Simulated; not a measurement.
# Rh4Eu2, r2SCAN: a self-consistent calculation at fixed positions

Program: an electronic-structure code (development build), plane waves with its own PAW datasets. The cell is strained, with displaced atoms. It was generated, and needn't be a real material.

## Input

Lengths are in Å, energies in eV and positions fractional. Keys for the starting density, mixing and convergence are left out.

```yaml
crystal:
  lattice:
    - [-0.017029, 3.69619, 3.660913]
    - [3.687329, -0.045558, 3.689441]
    - [3.673792, 3.711182, -0.032021]
  atoms:
    - { symbol: Rh, position: [0.622998, 0.629513, 0.624163] }
    - { symbol: Rh, position: [0.126924, 0.625836, 0.619008] }
    - { symbol: Rh, position: [0.617646, 0.628378, 0.130778] }
    - { symbol: Rh, position: [0.628675, 0.11804, 0.628041] }
    - { symbol: Eu, position: [0.004989, 0.982431, 0.014474] }
    - { symbol: Eu, position: [0.251638, 0.237956, 0.244943] }
kpoints:
  mp_grid: { grid: [4, 4, 4], shift: [0.5, 0.5, 0.0] }
magnetization:
  spin_polarized: false
scf:
  occupations: { method: fermi_dirac, width: 0.0582 }
  lower_state_search: standard
hamiltonian:
  pseudopotentials: { kind: paw }
  xc: r2scan
basis:
  ecutwfc: 500
```

## Result

- Free energy: -43210.6498 eV per cell, -7201.7750 eV per atom (its zero depends on the PAW datasets)
- Energy extrapolated to zero smearing: -43210.6273 eV per cell
- Valence electrons: 102
- k-points at the start of the run: 32
- Spin: not polarised

Electrons near each atom are the smooth valence density's integral over a sphere (radii in Å: Rh 1.40, Eu 1.40). The spheres may overlap, only waves up to 11 Å⁻¹ are summed, and the values aren't ionic charges.

| Atom | Electrons |
|---|---|
| Rh 1 | 16.55 |
| Rh 2 | 16.55 |
| Rh 3 | 16.55 |
| Rh 4 | 16.53 |
| Eu 5 | 14.89 |
| Eu 6 | 14.89 |

Long-wave Fourier components of the smooth valence density, as its integral over the cell times exp(-iG·r), in electrons:

| h k l | d, Å | Re | Im |
|---|---|---|---|
| 0 1 0 | 4.308 | -4.81 | 9.00 |
| 0 0 1 | 4.287 | -6.86 | 4.93 |
| 1 0 0 | 4.265 | -7.19 | 5.76 |
| 1 1 1 | 4.239 | -7.61 | -7.00 |
| 1 0 1 | 3.726 | -0.83 | -1.63 |
| 1 1 0 | 3.691 | 0.06 | 0.16 |
| 0 1 1 | 3.689 | 0.59 | -1.01 |
| 0 1 -1 | 2.644 | 16.6 | 0.59 |
| 1 -1 0 | 2.632 | 16.6 | -0.18 |
| 1 1 2 | 2.611 | 16.4 | 1.10 |
| 1 0 -1 | 2.611 | 16.5 | -0.13 |
| 1 2 1 | 2.608 | 16.3 | 2.03 |
| 2 1 1 | 2.601 | 16.4 | 0.39 |
| 1 -1 1 | 2.258 | 17.3 | -20.2 |

This state isn't known to be the ground state.
